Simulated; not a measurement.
# CuClO2, HSE06: a self-consistent calculation at fixed positions

Program: an electronic-structure code (development build), plane waves with its own PAW datasets. The cell is a known structure type with other elements put in, at an estimated volume. It was generated, and needn't be a real material.

## Input

Lengths are in Å, energies in eV and positions fractional. Keys for the starting density, mixing and convergence are left out.

```yaml
crystal:
  lattice:
    - [1.5491919, 2.68327773, 0.0]
    - [-1.5491919, 2.68327773, 0.0]
    - [0.0, -1.78884815, 5.64330915]
  atoms:
    - { symbol: Cu, position: [0.5, 0.5, 0.5], spin: 1.0 }
    - { symbol: Cl, position: [0.0, 0.0, 0.0], spin: 0.0 }
    - { symbol: O, position: [0.235, 0.235, 0.705], spin: 0.0 }
    - { symbol: O, position: [0.765, 0.765, 0.295], spin: 0.0 }
kpoints:
  mp_grid: { grid: [7, 7, 3], shift: [0, 0, 0] }
magnetization:
  spin_polarized: true
scf:
  occupations: { method: gaussian, width: 0.0469 }
hamiltonian:
  pseudopotentials: { kind: paw }
  xc: hse06
basis:
  ecutwfc: 420
```

## Result

- Free energy: -8830.2280 eV per cell, -2207.5570 eV per atom (its zero depends on the PAW datasets)
- Energy extrapolated to zero smearing: -8830.2277 eV per cell
- Valence electrons: 38
- k-points at the start of the run: 44
- Spin: collinear
- Total spin moment of the cell: about 4.0 μB

Electrons near each atom are the smooth valence density's integral over a sphere (radii in Å: Cu 1.40, Cl 1.28, O 0.95). The spheres may overlap, only waves up to 11 Å⁻¹ are summed, and the values aren't ionic charges. The spin moments are the program's own, from other spheres that don't overlap.

| Atom | Electrons | Spin moment, μB |
|---|---|---|
| Cu 1 | 18.52 | 0.76 |
| Cl 2 | 5.88 | 1.09 |
| O 3 | 5.45 | 1.01 |
| O 4 | 5.45 | 1.01 |

Long-wave Fourier components of the smooth valence density, as its integral over the cell times exp(-iG·r), in electrons:

| h k l | d, Å | Re | Im |
|---|---|---|---|
| 0 0 1 | 5.643 | -14.7 | 0.00 |
| 0 0 2 | 2.822 | 10.0 | 0.00 |
| 0 1 0 | 2.650 | -10.1 | 0.00 |
| 1 1 -1 | 2.650 | -10.1 | 0.00 |
| 1 0 0 | 2.650 | -10.1 | 0.00 |
| 0 1 -1 | 2.558 | 8.35 | 0.00 |
| 1 1 0 | 2.558 | 8.33 | 0.00 |
| 1 0 -1 | 2.558 | 8.35 | 0.00 |
| 0 1 1 | 2.266 | 20.8 | 0.00 |
| 1 0 1 | 2.266 | 20.8 | 0.00 |
| 1 1 -2 | 2.266 | 20.8 | 0.00 |
| 0 1 -2 | 2.103 | -7.36 | 0.00 |
| 1 0 -2 | 2.103 | -7.36 | 0.00 |
| 1 1 1 | 2.103 | -7.35 | 0.00 |

This state isn't known to be the ground state.
